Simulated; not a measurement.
# Zn2Li2, r2SCAN: a self-consistent calculation at fixed positions

Program: an electronic-structure code (development build), plane waves with its own PAW datasets. The cell matches entry 1539532 of the Crystallography Open Database, at 1.034 times its volume per atom.

## Input

Lengths are in Å, energies in eV and positions fractional. Keys for the starting density, mixing and convergence are left out.

```yaml
crystal:
  lattice:
    - [0.0, 3.14603506, 3.14603506]
    - [3.14603506, 0.0, 3.14603506]
    - [3.14603506, 3.14603506, 0.0]
  atoms:
    - { symbol: Zn, position: [0.5, 0.5, 0.5] }
    - { symbol: Zn, position: [0.75, 0.75, 0.75] }
    - { symbol: Li, position: [0.0, 0.0, 0.0] }
    - { symbol: Li, position: [0.25, 0.25, 0.25] }
kpoints:
  mp_grid: { grid: [5, 5, 5], shift: [0.0, 0.0, 0.0] }
magnetization:
  spin_polarized: false
scf:
  occupations: { method: cold, width: 0.1737 }
  lower_state_search: "off"
hamiltonian:
  pseudopotentials: { kind: paw }
  xc: r2scan
basis:
  ecutwfc: 500
```

## Result

- Free energy: -7062.3646 eV per cell, -1765.5911 eV per atom (its zero depends on the PAW datasets)
- Energy extrapolated to zero smearing: -7062.3610 eV per cell
- Valence electrons: 30
- k-points at the start of the run: 10
- Spin: not polarised

Electrons near each atom are the smooth valence density's integral over a sphere (radii in Å: Zn 1.40, Li 1.40). The spheres may overlap, only waves up to 11 Å⁻¹ are summed, and the values aren't ionic charges.

| Atom | Electrons |
|---|---|
| Zn 1 | 11.22 |
| Zn 2 | 11.22 |
| Li 3 | 2.78 |
| Li 4 | 2.78 |

Long-wave Fourier components of the smooth valence density, as its integral over the cell times exp(-iG·r), in electrons:

| h k l | d, Å | Re | Im |
|---|---|---|---|
| 0 1 0 | 3.633 | -7.25 | 7.25 |
| 1 0 0 | 3.633 | -7.25 | 7.25 |
| 1 1 1 | 3.633 | -7.25 | -7.25 |
| 0 0 1 | 3.633 | -7.25 | 7.25 |
| 1 1 2 | 2.225 | 16.9 | 0.00 |
| 1 2 1 | 2.225 | 16.9 | 0.00 |
| 1 -1 0 | 2.225 | 16.9 | 0.00 |
| 2 1 1 | 2.225 | 16.9 | 0.00 |
| 0 1 -1 | 2.225 | 16.9 | 0.00 |
| 1 0 -1 | 2.225 | 16.9 | 0.00 |
| 0 1 2 | 1.897 | -4.63 | -4.63 |
| 0 2 1 | 1.897 | -4.63 | -4.63 |
| 1 0 2 | 1.897 | -4.63 | -4.63 |
| 1 1 -1 | 1.897 | -4.63 | 4.63 |

This state isn't known to be the ground state.
